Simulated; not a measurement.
# Sr2BS2Cu2N2, LDA: a self-consistent calculation at fixed positions

Program: an electronic-structure code (development build), plane waves with its own PAW datasets. The cell is a crystal's, with a point defect. It was generated, and needn't be a real material.

## Input

Lengths are in Å, energies in eV and positions fractional. Keys for the starting density, mixing and convergence are left out.

```yaml
crystal:
  lattice:
    - [-0.01701, 4.012025, -0.016956]
    - [3.999471, -0.01701, 0.029227]
    - [1.923316, 2.036907, -9.075852]
  atoms:
    - { symbol: Sr, position: [0.592157, 0.59818, 0.81307] }
    - { symbol: Sr, position: [0.406765, 0.436557, 0.183878] }
    - { symbol: B, position: [0.991899, 0.98584, 0.999656] }
    - { symbol: S, position: [0.167874, 0.133838, 0.663316] }
    - { symbol: S, position: [0.826497, 0.840533, 0.33884] }
    - { symbol: Cu, position: [0.252834, 0.75711, 0.499188] }
    - { symbol: Cu, position: [0.732281, 0.222769, 0.506984] }
    - { symbol: "N", position: [0.011242, 0.519712, 0.006196] }
    - { symbol: "N", position: [0.499693, 0.990924, 0.000751] }
kpoints:
  mp_grid: { grid: [5, 5, 2], shift: [0.5, 0.0, 0.0] }
magnetization:
  spin_polarized: false
scf:
  occupations: { method: gaussian, width: 0.0126 }
  lower_state_search: "off"
hamiltonian:
  pseudopotentials: { kind: paw }
  xc: lda
basis:
  ecutwfc: 420
```

## Result

- Free energy: -22638.9368 eV per cell, -2515.4374 eV per atom (its zero depends on the PAW datasets)
- Energy extrapolated to zero smearing: -22638.9364 eV per cell
- Valence electrons: 83
- k-points at the start of the run: 26
- Spin: not polarised

Electrons near each atom are the smooth valence density's integral over a sphere (radii in Å: Sr 1.40, B 1.15, S 1.32, Cu 1.40, N 1.02). The spheres may overlap, only waves up to 11 Å⁻¹ are summed, and the values aren't ionic charges.

| Atom | Electrons |
|---|---|
| Sr 1 | 8.12 |
| Sr 2 | 8.15 |
| B 3 | 2.21 |
| S 4 | 5.35 |
| S 5 | 5.32 |
| Cu 6 | 18.49 |
| Cu 7 | 18.48 |
| N 8 | 4.60 |
| N 9 | 4.58 |

Long-wave Fourier components of the smooth valence density, as its integral over the cell times exp(-iG·r), in electrons:

| h k l | d, Å | Re | Im |
|---|---|---|---|
| 0 0 1 | 9.081 | -23.0 | 0.60 |
| 0 0 2 | 4.540 | 30.8 | -1.79 |
| 1 0 1 | 3.924 | -3.55 | -0.40 |
| 0 1 0 | 3.918 | -0.95 | 2.65 |
| 1 0 0 | 3.910 | -7.05 | -0.28 |
| 0 1 1 | 3.893 | -7.89 | 2.09 |
| 0 1 -1 | 3.360 | -7.83 | -0.35 |
| 1 0 2 | 3.357 | -3.59 | -0.43 |
| 1 0 -1 | 3.331 | -0.32 | -0.07 |
| 0 1 2 | 3.314 | -0.27 | 0.47 |
| 0 0 3 | 3.027 | -24.8 | 0.91 |
| 1 -1 0 | 2.844 | -20.6 | 1.10 |
| 1 1 1 | 2.820 | -20.2 | -2.18 |
| 1 -1 1 | 2.727 | 24.5 | -0.30 |

This state isn't known to be the ground state.
